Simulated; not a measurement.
# Si2I6, r2SCAN: a self-consistent calculation at fixed positions

Program: an electronic-structure code (development build), plane waves with its own PAW datasets. The cell is a known structure type with other elements put in, at an estimated volume. It was generated, and needn't be a real material.

## Input

Lengths are in Å, energies in eV and positions fractional. Keys for the starting density, mixing and convergence are left out.

```yaml
crystal:
  lattice:
    - [7.306373, 0.0, 0.0]
    - [-3.653186, 6.327505, 0.0]
    - [0.0, 0.0, 7.779269]
  atoms:
    - { symbol: Si, position: [0.3333, 0.6667, 0.25] }
    - { symbol: Si, position: [0.6666, 0.3333, 0.75] }
    - { symbol: I, position: [0.04715, 0.36314, 0.25] }
    - { symbol: I, position: [0.68401, 0.04715, 0.75] }
    - { symbol: I, position: [0.63686, 0.68401, 0.25] }
    - { symbol: I, position: [0.95285, 0.63686, 0.75] }
    - { symbol: I, position: [0.31599, 0.95285, 0.25] }
    - { symbol: I, position: [0.36314, 0.31599, 0.75] }
kpoints:
  mp_grid: { grid: [3, 3, 3], shift: [0.0, 0.0, 0.5] }
magnetization:
  spin_polarized: false
scf:
  occupations: { method: fermi_dirac }
  lower_state_search: "off"
hamiltonian:
  pseudopotentials: { kind: paw }
  xc: r2scan
basis:
  ecutwfc: 500
```

## Result

- Free energy: -46441.6938 eV per cell, -5805.2117 eV per atom (its zero depends on the PAW datasets)
- Energy extrapolated to zero smearing: -46441.5691 eV per cell
- Valence electrons: 110
- k-points at the start of the run: 10
- Spin: not polarised

Electrons near each atom are the smooth valence density's integral over a sphere (radii in Å: Si 1.40, I 1.40). The spheres may overlap, only waves up to 11 Å⁻¹ are summed, and the values aren't ionic charges.

| Atom | Electrons |
|---|---|
| Si 1 | 4.46 |
| Si 2 | 4.46 |
| I 3 | 15.30 |
| I 4 | 15.30 |
| I 5 | 15.29 |
| I 6 | 15.29 |
| I 7 | 15.30 |
| I 8 | 15.30 |

Long-wave Fourier components of the smooth valence density, as its integral over the cell times exp(-iG·r), in electrons:

| h k l | d, Å | Re | Im |
|---|---|---|---|
| 0 1 0 | 6.327 | -5.91 | 0.00 |
| 1 0 0 | 6.327 | -5.91 | 0.00 |
| 1 -1 0 | 6.327 | -5.91 | 0.00 |
| 0 1 1 | 4.909 | 16.5 | 0.00 |
| 0 1 -1 | 4.909 | -16.5 | 0.00 |
| 1 0 1 | 4.909 | -16.5 | 0.00 |
| 1 0 -1 | 4.909 | 16.5 | 0.00 |
| 1 -1 1 | 4.909 | 16.5 | 0.00 |
| 1 -1 -1 | 4.909 | -16.5 | 0.00 |
| 0 0 2 | 3.890 | -76.3 | 0.00 |
| 1 1 0 | 3.653 | -29.4 | 0.00 |
| 1 -2 0 | 3.653 | -29.4 | 0.00 |
| 2 -1 0 | 3.653 | -29.4 | 0.00 |
| 0 1 2 | 3.314 | 3.57 | 0.00 |

This state isn't known to be the ground state.
